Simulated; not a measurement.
# Pb4F4Cl4, PBE: a self-consistent calculation at fixed positions

Program: an electronic-structure code (development build), plane waves with its own PAW datasets. The cell is a slab in vacuum. It was generated, and needn't be a real material.

## Input

Lengths are in Å, energies in eV and positions fractional. Keys for the starting density, mixing and convergence are left out.

```yaml
crystal:
  lattice:
    - [7.450719, 0.0, 0.0]
    - [0.012685, 3.997775, 0.0]
    - [0.0, 0.0, 22.97308254]
  atoms:
    - { symbol: Pb, position: [0.205995, 0.987489, 0.36383233] }
    - { symbol: Pb, position: [0.240568, 0.95929, 0.54337047] }
    - { symbol: Pb, position: [0.815527, 0.476387, 0.45351607] }
    - { symbol: Pb, position: [0.848491, 0.4363, 0.63616767] }
    - { symbol: F, position: [0.02392, 0.002447, 0.45501993] }
    - { symbol: F, position: [0.047096, 0.97083, 0.63282228] }
    - { symbol: F, position: [0.008033, 0.484101, 0.36794934] }
    - { symbol: F, position: [0.037756, 0.485614, 0.54084337] }
    - { symbol: Cl, position: [0.646116, 0.999991, 0.37046477] }
    - { symbol: Cl, position: [0.676129, 0.963595, 0.54873024] }
    - { symbol: Cl, position: [0.364846, 0.485089, 0.4596759] }
    - { symbol: Cl, position: [0.403573, 0.456571, 0.62996626] }
kpoints:
  mp_grid: { grid: [3, 5, 1], shift: [0.0, 0.5, 0.0] }
magnetization:
  spin_polarized: false
scf:
  occupations: { method: fermi_dirac }
hamiltonian:
  pseudopotentials: { kind: paw }
  xc: pbe
basis:
  ecutwfc: 420
```

## Result

- Free energy: -55185.3938 eV per cell, -4598.7828 eV per atom (its zero depends on the PAW datasets)
- Energy extrapolated to zero smearing: -55185.3938 eV per cell
- Valence electrons: 112
- k-points at the start of the run: 8
- Spin: not polarised

Electrons near each atom are the smooth valence density's integral over a sphere (radii in Å: Pb 1.40, F 0.96, Cl 1.28). The spheres may overlap, only waves up to 11 Å⁻¹ are summed, and the values aren't ionic charges.

| Atom | Electrons |
|---|---|
| Pb 1 | 11.68 |
| Pb 2 | 11.77 |
| Pb 3 | 11.74 |
| Pb 4 | 11.68 |
| F 5 | 6.67 |
| F 6 | 6.65 |
| F 7 | 6.65 |
| F 8 | 6.67 |
| Cl 9 | 6.16 |
| Cl 10 | 6.17 |
| Cl 11 | 6.19 |
| Cl 12 | 6.16 |

Long-wave Fourier components of the smooth valence density, as its integral over the cell times exp(-iG·r), in electrons:

| h k l | d, Å | Re | Im |
|---|---|---|---|
| 0 0 1 | 22.973 | -90.3 | -0.01 |
| 0 0 2 | 11.486 | 39.8 | 0.11 |
| 0 0 3 | 7.658 | 7.20 | -0.26 |
| 1 0 0 | 7.451 | 26.3 | -5.38 |
| 1 0 1 | 7.087 | -25.4 | 4.81 |
| 1 0 -1 | 7.087 | -16.2 | 4.13 |
| 1 0 2 | 6.251 | 11.4 | -2.13 |
| 1 0 -2 | 6.251 | 4.59 | -2.69 |
| 0 0 4 | 5.743 | -25.5 | 0.34 |
| 1 0 3 | 5.340 | 8.07 | -1.24 |
| 1 0 -3 | 5.340 | -0.48 | 2.55 |
| 0 0 5 | 4.595 | 13.7 | -0.23 |
| 1 0 4 | 4.549 | -21.5 | 3.22 |
| 1 0 -4 | 4.549 | 5.94 | -3.91 |

This state isn't known to be the ground state.
